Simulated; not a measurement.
# CuRbS2, BLYP with spin-orbit coupling: a self-consistent calculation at fixed positions

Program: an electronic-structure code (development build), plane waves with its own PAW datasets. The cell is a known structure type with other elements put in, at an estimated volume. It was generated, and needn't be a real material.

## Input

Lengths are in Å, energies in eV and positions fractional. Keys for the starting density, mixing and convergence are left out.

```yaml
crystal:
  lattice:
    - [1.850307, 3.204823, 0.0]
    - [-1.850307, 3.204823, 0.0]
    - [0.0, 0.0, 6.913904]
  atoms:
    - { symbol: Cu, position: [0.0, 0.0, 0.0], spin: 1, spin_axis: [0.5, 0.86603, 0.0] }
    - { symbol: Rb, position: [0.0, 0.0, 0.5] }
    - { symbol: S, position: [0.3333, 0.3334, 0.245] }
    - { symbol: S, position: [0.6667, 0.6666, 0.755] }
kpoints:
  mp_grid: { grid: [6, 6, 3], shift: [0.0, 0.0, 0.0] }
magnetization:
  noncollinear: true
  spin_orbit: true
scf:
  occupations: { method: fermi_dirac }
hamiltonian:
  pseudopotentials: { kind: paw_fr }
  xc: blyp
basis:
  ecutwfc: 420
```

## Result

- Free energy: -11726.4491 eV per cell, -2931.6123 eV per atom (its zero depends on the PAW datasets)
- Energy extrapolated to zero smearing: -11726.3722 eV per cell
- Valence electrons: 40
- k-points at the start of the run: 56
- Spin: spinor wavefunctions, with every site's spin moment under 0.01 μB

Electrons near each atom are the smooth valence density's integral over a sphere (radii in Å: Cu 1.40, Rb 1.40, S 1.32). The spheres may overlap, only waves up to 11 Å⁻¹ are summed, and the values aren't ionic charges.

| Atom | Electrons |
|---|---|
| Cu 1 | 18.03 |
| Rb 2 | 7.72 |
| S 3 | 5.20 |
| S 4 | 5.20 |

Long-wave Fourier components of the smooth valence density, as its integral over the cell times exp(-iG·r), in electrons:

| h k l | d, Å | Re | Im |
|---|---|---|---|
| 0 0 1 | 6.914 | 10.7 | 0.00 |
| 0 0 2 | 3.457 | 13.7 | 0.00 |
| 0 1 0 | 3.205 | 16.5 | 0.00 |
| 1 0 0 | 3.205 | 16.5 | 0.00 |
| 1 1 0 | 3.205 | 16.5 | 0.00 |
| 0 1 1 | 2.908 | 5.87 | 0.00 |
| 0 1 -1 | 2.908 | 14.5 | 0.00 |
| 1 0 1 | 2.908 | 5.87 | 0.00 |
| 1 0 -1 | 2.908 | 14.5 | 0.00 |
| 1 1 1 | 2.908 | 14.5 | 0.00 |
| 1 1 -1 | 2.908 | 5.87 | 0.00 |
| 0 1 2 | 2.350 | 17.0 | 0.00 |
| 0 1 -2 | 2.350 | 17.1 | 0.00 |
| 1 0 2 | 2.350 | 17.0 | 0.00 |

This state isn't known to be the ground state.
